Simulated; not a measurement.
# Si2Br2La, BLYP: a self-consistent calculation at fixed positions

Program: an electronic-structure code (development build), plane waves with its own PAW datasets. The cell is a known structure type with other elements put in, then strained and with its atoms displaced. It was generated, and needn't be a real material.

## Input

Lengths are in Å, energies in eV and positions fractional. Keys for the starting density, mixing and convergence are left out.

```yaml
crystal:
  lattice:
    - [-0.031149, 4.955719, -0.010869]
    - [4.74651, -0.031149, -0.105299]
    - [2.47838, 2.474744, -5.724955]
  atoms:
    - { symbol: Si, position: [0.349865, 0.405228, 0.228598] }
    - { symbol: Si, position: [0.611951, 0.60943, 0.771887] }
    - { symbol: Br, position: [0.696751, 0.251879, 0.529459] }
    - { symbol: Br, position: [0.239843, 0.758866, 0.479904] }
    - { symbol: La, position: [0.005341, 0.012763, 0.012535] }
kpoints:
  mp_grid: { grid: [4, 4, 3], shift: [0.5, 0.0, 0.0] }
magnetization:
  spin_polarized: false
scf:
  occupations: { method: fermi_dirac }
  lower_state_search: "off"
hamiltonian:
  pseudopotentials: { kind: paw }
  xc: blyp
basis:
  ecutwfc: 420
```

## Result

- Free energy: -13137.0315 eV per cell, -2627.4063 eV per atom (its zero depends on the PAW datasets)
- Energy extrapolated to zero smearing: -13136.9782 eV per cell
- Valence electrons: 33
- k-points at the start of the run: 24
- Spin: not polarised

Electrons near each atom are the smooth valence density's integral over a sphere (radii in Å: Si 1.40, Br 1.40, La 1.40). The spheres may overlap, only waves up to 11 Å⁻¹ are summed, and the values aren't ionic charges.

| Atom | Electrons |
|---|---|
| Si 1 | 2.97 |
| Si 2 | 2.97 |
| Br 3 | 6.11 |
| Br 4 | 6.11 |
| La 5 | 8.07 |

Long-wave Fourier components of the smooth valence density, as its integral over the cell times exp(-iG·r), in electrons:

| h k l | d, Å | Re | Im |
|---|---|---|---|
| 0 0 1 | 5.663 | -2.10 | -0.31 |
| 1 0 1 | 4.548 | 2.55 | -1.25 |
| 1 0 0 | 4.532 | 2.14 | -0.89 |
| 0 1 1 | 4.444 | 4.41 | -0.95 |
| 0 1 0 | 4.309 | 2.92 | -0.36 |
| 1 -1 0 | 3.449 | 0.77 | -0.94 |
| 1 1 1 | 3.404 | 0.52 | -1.66 |
| 0 1 2 | 3.018 | 3.53 | -0.87 |
| 1 0 2 | 3.010 | 5.82 | -0.51 |
| 1 0 -1 | 2.996 | 6.83 | 0.71 |
| 1 -1 -1 | 2.983 | 9.18 | 1.91 |
| 1 1 2 | 2.963 | 9.65 | -0.43 |
| 1 -1 1 | 2.909 | 9.68 | 1.07 |
| 0 1 -1 | 2.893 | 3.60 | -0.04 |

This state isn't known to be the ground state.
